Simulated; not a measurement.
# C3NH5, PBE: a self-consistent calculation at fixed positions

Program: an electronic-structure code (development build), plane waves with its own PAW datasets. The system is an isolated atom, molecule or cluster in a periodic box.

## Input

Lengths are in Å, energies in eV and positions fractional. Keys for the starting density, mixing and convergence are left out.

```yaml
crystal:
  lattice:
    - [11.300411, 0.0, 0.0]
    - [0.0, 11.602363, 0.0]
    - [0.0, 0.0, 10.316239]
  atoms:
    - { symbol: C, position: [0.385006331, 0.588241602, 0.555955944] }
    - { symbol: "N", position: [0.510920998, 0.578875019, 0.504718879] }
    - { symbol: C, position: [0.538052312, 0.483796804, 0.449427375] }
    - { symbol: C, position: [0.580869296, 0.3936212, 0.393537847] }
    - { symbol: H, position: [0.376973404, 0.552656247, 0.64061508] }
    - { symbol: H, position: [0.328085485, 0.547745387, 0.483755237] }
    - { symbol: H, position: [0.365646723, 0.680452961, 0.564343306] }
    - { symbol: H, position: [0.520162237, 0.319547039, 0.381569129] }
    - { symbol: H, position: [0.671914515, 0.383019366, 0.35938492] }
kpoints:
  mp_grid: { grid: [1, 1, 1], shift: [0.0, 0.0, 0.0] }
magnetization:
  spin_polarized: false
scf:
  occupations: { method: gaussian, width: 0.0179 }
  lower_state_search: "off"
hamiltonian:
  pseudopotentials: { kind: paw }
  xc: pbe
basis:
  ecutwfc: 420
```

## Result

- Free energy: -1213.7192 eV per cell, -134.8577 eV per atom (its zero depends on the PAW datasets)
- Energy extrapolated to zero smearing: -1213.7192 eV per cell
- Valence electrons: 22
- k-points at the start of the run: 1
- Spin: not polarised

Electrons near each atom are the smooth valence density's integral over a sphere (radii in Å: C 1.06, N 1.02, H 0.66). The spheres may overlap, only waves up to 11 Å⁻¹ are summed, and the values aren't ionic charges.

| Atom | Electrons |
|---|---|
| C 1 | 4.69 |
| N 2 | 5.32 |
| C 3 | 4.72 |
| C 4 | 4.69 |
| H 5 | 1.05 |
| H 6 | 0.88 |
| H 7 | 0.87 |
| H 8 | 0.81 |
| H 9 | 0.83 |

Long-wave Fourier components of the smooth valence density, as its integral over the cell times exp(-iG·r), in electrons:

| h k l | d, Å | Re | Im |
|---|---|---|---|
| 0 1 0 | 11.602 | -17.8 | 1.57 |
| 1 0 0 | 11.300 | -18.1 | -0.56 |
| 0 0 1 | 10.316 | -18.8 | -2.46 |
| 1 1 0 | 8.095 | 18.8 | -0.68 |
| 1 -1 0 | 8.095 | 10.7 | 1.62 |
| 0 1 1 | 7.710 | 11.5 | -0.38 |
| 0 1 -1 | 7.710 | 19.1 | -3.97 |
| 1 0 1 | 7.619 | 19.1 | 3.18 |
| 1 0 -1 | 7.619 | 12.0 | -1.42 |
| 1 1 1 | 6.369 | -15.8 | -1.07 |
| 1 1 -1 | 6.369 | -16.2 | 3.05 |
| 1 -1 1 | 6.369 | -15.1 | -3.65 |
| 1 -1 -1 | 6.369 | -3.85 | -1.04 |
| 0 2 0 | 5.801 | 8.47 | -2.99 |

This state isn't known to be the ground state.
